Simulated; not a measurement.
# RbScS2, PBE: a self-consistent calculation at fixed positions

Program: an electronic-structure code (development build), plane waves with its own PAW datasets. The cell is a slab in vacuum. It was generated, and needn't be a real material.

## Input

Lengths are in Å, energies in eV and positions fractional. Keys for the starting density, mixing and convergence are left out.

```yaml
crystal:
  lattice:
    - [9.165121, 0.0, 0.0]
    - [-0.25733, -3.749787, 0.0]
    - [0.0, 0.0, 9.994992]
  atoms:
    - { symbol: Rb, position: [0.117199, 0.741254, 0.15883] }
    - { symbol: Sc, position: [0.610308, 0.771629, 0.14418] }
    - { symbol: S, position: [0.37686, 0.275807, 0.130235] }
    - { symbol: S, position: [0.819203, 0.339133, 0.160592] }
kpoints:
  mp_grid: { grid: [2, 5, 1], shift: [0.5, 0.0, 0.0] }
magnetization:
  spin_polarized: false
scf:
  occupations: { method: fermi_dirac }
  lower_state_search: "off"
hamiltonian:
  pseudopotentials: { kind: paw }
  xc: pbe
basis:
  ecutwfc: 420
```

## Result

- Free energy: -7211.3732 eV per cell, -1802.8433 eV per atom (its zero depends on the PAW datasets)
- Energy extrapolated to zero smearing: -7211.3719 eV per cell
- Valence electrons: 32
- k-points at the start of the run: 5
- Spin: not polarised

Electrons near each atom are the smooth valence density's integral over a sphere (radii in Å: Rb 1.40, Sc 1.40, S 1.32). The spheres may overlap, only waves up to 11 Å⁻¹ are summed, and the values aren't ionic charges.

| Atom | Electrons |
|---|---|
| Rb 1 | 7.49 |
| Sc 2 | 9.20 |
| S 3 | 5.21 |
| S 4 | 5.24 |

Long-wave Fourier components of the smooth valence density, as its integral over the cell times exp(-iG·r), in electrons:

| h k l | d, Å | Re | Im |
|---|---|---|---|
| 0 0 1 | 9.995 | 17.7 | -23.9 |
| 1 0 0 | 9.144 | -3.47 | 2.17 |
| 1 0 1 | 6.747 | -0.98 | 2.96 |
| 1 0 -1 | 6.747 | -4.83 | -0.98 |
| 0 0 2 | 4.997 | -7.08 | -23.1 |
| 2 0 0 | 4.572 | -0.75 | -5.90 |
| 1 0 2 | 4.385 | 0.92 | 2.36 |
| 1 0 -2 | 4.385 | -2.77 | -4.43 |
| 2 0 1 | 4.157 | -5.22 | -2.63 |
| 2 0 -1 | 4.157 | 4.90 | -3.86 |
| 0 1 0 | 3.750 | -1.95 | 5.52 |
| 1 -1 0 | 3.556 | -0.57 | -0.29 |
| 0 1 1 | 3.511 | 3.75 | 4.55 |
| 0 1 -1 | 3.511 | -5.63 | 1.64 |

This state isn't known to be the ground state.
